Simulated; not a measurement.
# Ag2, PBE: a self-consistent calculation at fixed positions

Program: an electronic-structure code (development build), plane waves with its own PAW datasets. The cell is a known structure type with other elements put in, at an estimated volume. It was generated, and needn't be a real material.

## Input

Lengths are in Å, energies in eV and positions fractional. Keys for the starting density, mixing and convergence are left out.

```yaml
crystal:
  lattice:
    - [3.026846, 0.0, 0.0]
    - [-1.513423, 2.62133, 0.0]
    - [0.0, 0.0, 4.82288]
  atoms:
    - { symbol: Ag, position: [0.33333, 0.66667, 0.25] }
    - { symbol: Ag, position: [0.66666, 0.33333, 0.75] }
kpoints:
  mp_grid: { grid: [7, 7, 4], shift: [0.0, 0.0, 0.5] }
magnetization:
  spin_polarized: false
scf:
  occupations: { method: methfessel_paxton, width: 0.1053 }
  lower_state_search: "off"
hamiltonian:
  pseudopotentials: { kind: paw }
  xc: pbe
basis:
  ecutwfc: 420
```

## Result

- Free energy: -15181.1024 eV per cell, -7590.5512 eV per atom (its zero depends on the PAW datasets)
- Energy extrapolated to zero smearing: -15181.1020 eV per cell
- Valence electrons: 38
- k-points at the start of the run: 16
- Spin: not polarised

Electrons near each atom are the smooth valence density's integral over a sphere (radii in Å: Ag 1.40). The spheres may overlap, only waves up to 11 Å⁻¹ are summed, and the values aren't ionic charges.

| Atom | Electrons |
|---|---|
| Ag 1 | 17.98 |
| Ag 2 | 17.98 |

Long-wave Fourier components of the smooth valence density, as its integral over the cell times exp(-iG·r), in electrons:

| h k l | d, Å | Re | Im |
|---|---|---|---|
| 0 1 0 | 2.621 | -11.3 | 0.00 |
| 1 0 0 | 2.621 | -11.3 | 0.00 |
| 1 -1 0 | 2.621 | -11.3 | 0.00 |
| 0 0 2 | 2.411 | -20.9 | 0.00 |
| 0 1 1 | 2.303 | 17.2 | 0.00 |
| 0 1 -1 | 2.303 | -17.2 | 0.00 |
| 1 0 1 | 2.303 | -17.2 | 0.00 |
| 1 0 -1 | 2.303 | 17.2 | 0.00 |
| 1 -1 1 | 2.303 | 17.2 | 0.00 |
| 1 -1 -1 | 2.303 | -17.2 | 0.00 |
| 0 1 2 | 1.775 | 7.01 | 0.00 |
| 0 1 -2 | 1.775 | 7.01 | 0.00 |
| 1 0 2 | 1.775 | 7.01 | 0.00 |
| 1 0 -2 | 1.775 | 7.01 | 0.00 |

This state isn't known to be the ground state.
